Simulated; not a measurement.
# Y2LuSi2, a composed functional: a self-consistent calculation at fixed positions

Program: an electronic-structure code (development build), plane waves with its own PAW datasets. The cell is a known structure type with other elements put in, at an estimated volume. It was generated, and needn't be a real material.

## Input

Lengths are in Å, energies in eV and positions fractional. Keys for the starting density, mixing and convergence are left out.

```yaml
crystal:
  lattice:
    - [0.0, 4.221342, 0.0]
    - [4.221342, 0.0, 0.0]
    - [2.110671, 2.110671, -5.627018]
  atoms:
    - { symbol: "Y", position: [0.75, 0.25, 0.5] }
    - { symbol: "Y", position: [0.25, 0.75, 0.5] }
    - { symbol: Lu, position: [0.0, 0.0, 0.0] }
    - { symbol: Si, position: [0.375, 0.375, 0.25] }
    - { symbol: Si, position: [0.625, 0.625, 0.75] }
kpoints:
  mp_grid: { grid: [5, 5, 3], shift: [0.0, 0.0, 0.5] }
magnetization:
  spin_polarized: false
scf:
  occupations: { method: fermi_dirac }
  lower_state_search: "off"
hamiltonian:
  pseudopotentials: { kind: paw }
  xc: { exchange: { rpw86: 0.35, rpbe: 0.65 }, correlation: pbe }
basis:
  ecutwfc: 420
```

## Result

- Free energy: -23780.0575 eV per cell, -4756.0115 eV per atom (its zero depends on the PAW datasets)
- Energy extrapolated to zero smearing: -23779.9982 eV per cell
- Valence electrons: 55
- k-points at the start of the run: 24
- Spin: not polarised

Electrons near each atom are the smooth valence density's integral over a sphere (radii in Å: Y 1.40, Lu 1.40, Si 1.40). The spheres may overlap, only waves up to 11 Å⁻¹ are summed, and the values aren't ionic charges.

| Atom | Electrons |
|---|---|
| Y 1 | 9.53 |
| Y 2 | 9.53 |
| Lu 3 | 22.74 |
| Si 4 | 3.72 |
| Si 5 | 3.72 |

Long-wave Fourier components of the smooth valence density, as its integral over the cell times exp(-iG·r), in electrons:

| h k l | d, Å | Re | Im |
|---|---|---|---|
| 0 0 1 | 5.627 | 4.51 | 0.00 |
| 0 1 0 | 3.952 | 16.8 | 0.00 |
| 0 1 1 | 3.952 | 16.8 | 0.00 |
| 1 0 0 | 3.952 | 16.8 | 0.00 |
| 1 0 1 | 3.952 | 16.8 | 0.00 |
| 1 1 1 | 2.985 | 8.76 | 0.00 |
| 1 -1 0 | 2.985 | 8.74 | 0.00 |
| 0 0 2 | 2.813 | 24.3 | 0.00 |
| 0 1 2 | 2.804 | 17.8 | 0.00 |
| 0 1 -1 | 2.804 | 17.8 | 0.00 |
| 1 0 2 | 2.804 | 17.8 | 0.00 |
| 1 0 -1 | 2.804 | 17.8 | 0.00 |
| 1 1 0 | 2.637 | 24.7 | 0.00 |
| 1 1 2 | 2.637 | 24.7 | 0.00 |

This state isn't known to be the ground state.
